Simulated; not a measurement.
# Se2NaCr, PBE: a self-consistent calculation at fixed positions

Program: an electronic-structure code (development build), plane waves with its own PAW datasets. The cell is a known structure type with other elements put in, then strained and with its atoms displaced. It was generated, and needn't be a real material.

## Input

Lengths are in Å, energies in eV and positions fractional. Keys for the starting density, mixing and convergence are left out.

```yaml
crystal:
  lattice:
    - [3.699073, 0.018129, -0.004476]
    - [-1.833836, 3.240624, 0.017939]
    - [-1.852622, 1.10786, 6.934226]
  atoms:
    - { symbol: Se, position: [0.227354, 0.687423, 0.809501] }
    - { symbol: Se, position: [0.726491, 0.199133, 0.250361] }
    - { symbol: Na, position: [0.500185, 0.477831, 0.510553] }
    - { symbol: Cr, position: [0.967059, 0.959647, 0.9888] }
kpoints:
  mp_grid: { grid: [6, 6, 3], shift: [0.0, 0.5, 0.0] }
magnetization:
  spin_polarized: false
scf:
  occupations: { method: methfessel_paxton, width: 0.018 }
  lower_state_search: "off"
hamiltonian:
  pseudopotentials: { kind: paw }
  xc: pbe
basis:
  ecutwfc: 420
```

## Result

- Free energy: -15803.5321 eV per cell, -3950.8830 eV per atom (its zero depends on the PAW datasets)
- Energy extrapolated to zero smearing: -15803.5320 eV per cell
- Valence electrons: 55
- k-points at the start of the run: 54
- Spin: not polarised

Electrons near each atom are the smooth valence density's integral over a sphere (radii in Å: Se 1.40, Na 1.40, Cr 1.40). The spheres may overlap, only waves up to 11 Å⁻¹ are summed, and the values aren't ionic charges.

| Atom | Electrons |
|---|---|
| Se 1 | 15.18 |
| Se 2 | 14.98 |
| Na 3 | 8.34 |
| Cr 4 | 13.10 |

Long-wave Fourier components of the smooth valence density, as the integral over the cell of the density times exp(-iG·r), in electrons:

| h k l | d, Å | Re | Im |
|---|---|---|---|
| 0 0 1 | 6.926 | 9.84 | 0.37 |
| 0 0 2 | 3.463 | -3.64 | 8.68 |
| 0 1 0 | 3.206 | 1.89 | 1.21 |
| 1 0 0 | 3.191 | 2.64 | 2.00 |
| 1 -1 -1 | 3.167 | -0.46 | -0.55 |
| 0 1 1 | 3.110 | -5.98 | -0.14 |
| 1 0 -1 | 3.081 | -4.48 | -5.44 |
| 1 -1 0 | 3.053 | -5.47 | 3.28 |
| 1 0 1 | 2.745 | 34.9 | 1.12 |
| 0 1 -1 | 2.743 | 31.9 | 13.2 |
| 1 -1 -2 | 2.734 | 34.0 | 1.46 |
| 0 1 2 | 2.572 | -4.91 | 3.30 |
| 1 0 -2 | 2.546 | -3.91 | -3.75 |
| 1 -1 1 | 2.528 | -1.74 | 3.13 |

This state isn't known to be the ground state. Spin polarisation was switched off, and a magnetic state may lie much lower.
